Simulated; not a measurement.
# Zn4Yb4, r2SCAN: a self-consistent calculation at fixed positions

Program: an electronic-structure code (development build), plane waves with its own PAW datasets. The cell is a slab in vacuum. It was generated, and needn't be a real material.

## Input

Lengths are in Å, energies in eV and positions fractional. Keys for the starting density, mixing and convergence are left out.

```yaml
crystal:
  lattice:
    - [3.470641, 0.0, 0.0]
    - [0.113297, -5.036791, 0.0]
    - [0.0, 0.0, 24.573446]
  atoms:
    - { symbol: Zn, position: [0.514794, 0.236009, 0.044953] }
    - { symbol: Zn, position: [0.473422, 0.77007, 0.151856] }
    - { symbol: Zn, position: [0.480778, 0.250903, 0.244602] }
    - { symbol: Zn, position: [0.421486, 0.79664, 0.348164] }
    - { symbol: Yb, position: [0.988604, 0.756045, 0.04961] }
    - { symbol: Yb, position: [0.957638, 0.264097, 0.150688] }
    - { symbol: Yb, position: [0.022553, 0.773806, 0.245812] }
    - { symbol: Yb, position: [0.983817, 0.31065, 0.352469] }
kpoints:
  mp_grid: { grid: [5, 4, 1], shift: [0.5, 0.5, 0.0] }
magnetization:
  spin_polarized: false
scf:
  occupations: { method: fermi_dirac }
  lower_state_search: standard
hamiltonian:
  pseudopotentials: { kind: paw }
  xc: r2scan
basis:
  ecutwfc: 500
```

## Result

- Free energy: -68526.4726 eV per cell, -8565.8091 eV per atom (its zero depends on the PAW datasets)
- Energy extrapolated to zero smearing: -68526.2638 eV per cell
- Valence electrons: 144
- k-points at the start of the run: 10
- Spin: not polarised

Electrons near each atom are the smooth valence density's integral over a sphere (radii in Å: Zn 1.40, Yb 1.40). The spheres may overlap, only waves up to 11 Å⁻¹ are summed, and the values aren't ionic charges.

| Atom | Electrons |
|---|---|
| Zn 1 | 11.15 |
| Zn 2 | 11.34 |
| Zn 3 | 11.30 |
| Zn 4 | 11.18 |
| Yb 5 | 22.03 |
| Yb 6 | 22.09 |
| Yb 7 | 22.09 |
| Yb 8 | 22.01 |

Long-wave Fourier components of the smooth valence density, as its integral over the cell times exp(-iG·r), in electrons:

| h k l | d, Å | Re | Im |
|---|---|---|---|
| 0 0 1 | 24.573 | 34.8 | -104 |
| 0 0 2 | 12.287 | -27.9 | -21.6 |
| 0 0 3 | 8.191 | 17.4 | -13.7 |
| 0 0 4 | 6.143 | -8.68 | -25.1 |
| 0 1 0 | 5.037 | -0.35 | 0.84 |
| 0 1 1 | 4.934 | 2.31 | 9.59 |
| 0 1 -1 | 4.934 | 6.04 | 8.56 |
| 0 0 5 | 4.915 | 8.12 | 0.38 |
| 0 1 2 | 4.660 | 5.52 | -1.98 |
| 0 1 -2 | 4.660 | -6.07 | 7.92 |
| 0 1 3 | 4.290 | -10.4 | 9.04 |
| 0 1 -3 | 4.290 | 4.79 | 2.11 |
| 0 0 6 | 4.096 | 11.4 | -34.7 |
| 0 1 4 | 3.895 | 17.5 | 26.1 |

This state isn't known to be the ground state.
